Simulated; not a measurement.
# Pb2Dy2Au2, PBE +U: a self-consistent calculation at fixed positions

Program: an electronic-structure code (development build), plane waves with its own PAW datasets. The cell is strained, with displaced atoms. It was generated, and needn't be a real material.

## Input

Lengths are in Å, energies in eV and positions fractional. Keys for the starting density, mixing and convergence are left out.

```yaml
crystal:
  lattice:
    - [-3.300253, -0.159664, 3.211886]
    - [3.437661, -0.199895, 3.349294]
    - [-0.040231, 6.776727, -0.359559]
  atoms:
    - { symbol: Pb, position: [0.029632, 0.990389, 0.051253] }
    - { symbol: Pb, position: [0.475845, 0.532146, 0.543661] }
    - { symbol: Dy, position: [0.040657, 0.984409, 0.583192], spin: 5.0 }
    - { symbol: Dy, position: [0.489143, 0.482277, 0.980402], spin: -5.0 }
    - { symbol: Au, position: [0.038584, 0.506613, 0.300841] }
    - { symbol: Au, position: [0.537787, 0.981346, 0.777265] }
kpoints:
  mp_grid: { grid: [4, 4, 3], shift: [0.5, 0.5, 0.5] }
magnetization:
  spin_polarized: true
scf:
  occupations: { method: fermi_dirac }
hamiltonian:
  pseudopotentials: { kind: paw }
  xc: pbe
  hubbard:
    projectors: all-electron-ortho-atomic
    sites: [{ species: Dy, l: f, u_eff: 4.25 }]
basis:
  ecutwfc: 420
```

## Result

- Free energy: -71322.4603 eV per cell, -11887.0767 eV per atom (its zero depends on the PAW datasets)
- Energy extrapolated to zero smearing: -71322.4153 eV per cell
- Valence electrons: 106
- k-points at the start of the run: 24
- Spin: collinear
- Total spin moment of the cell: about 0.1 μB

Electrons near each atom are the smooth valence density's integral over a sphere (radii in Å: Pb 1.40, Dy 1.40, Au 1.40). The spheres may overlap, only waves up to 11 Å⁻¹ are summed, and the values aren't ionic charges. The spin moments are the program's own, from other spheres that don't overlap.

| Atom | Electrons | Spin moment, μB |
|---|---|---|
| Pb 1 | 12.18 | 0.00 |
| Pb 2 | 12.37 | 0.00 |
| Dy 3 | 17.93 | 4.94 |
| Dy 4 | 17.83 | -4.85 |
| Au 5 | 18.01 | 0.00 |
| Au 6 | 18.30 | 0.00 |

Long-wave Fourier components of the smooth valence density, as the integral over the cell of the density times exp(-iG·r), in electrons:

| h k l | d, Å | Re | Im |
|---|---|---|---|
| 0 0 1 | 6.747 | -0.40 | 11.1 |
| 0 1 0 | 4.785 | 0.12 | 5.03 |
| 1 0 0 | 4.595 | -0.56 | -8.67 |
| 0 1 -1 | 4.069 | -0.39 | -32.0 |
| 1 0 -1 | 3.927 | -11.0 | 30.4 |
| 0 1 1 | 3.756 | -4.39 | 22.7 |
| 1 0 1 | 3.681 | -19.9 | -22.4 |
| 0 0 2 | 3.373 | 11.3 | -5.81 |
| 1 -1 0 | 3.367 | 17.5 | 2.51 |
| 1 1 0 | 3.264 | 17.8 | 3.92 |
| 1 1 -1 | 3.070 | 0.69 | -4.11 |
| 1 -1 1 | 3.023 | 3.37 | 6.09 |
| 1 -1 -1 | 3.002 | 4.94 | -8.15 |
| 0 1 -2 | 2.874 | -9.08 | 16.2 |

This state isn't known to be the ground state. An open f shell has many self-consistent states, and a run often ends in a higher one.
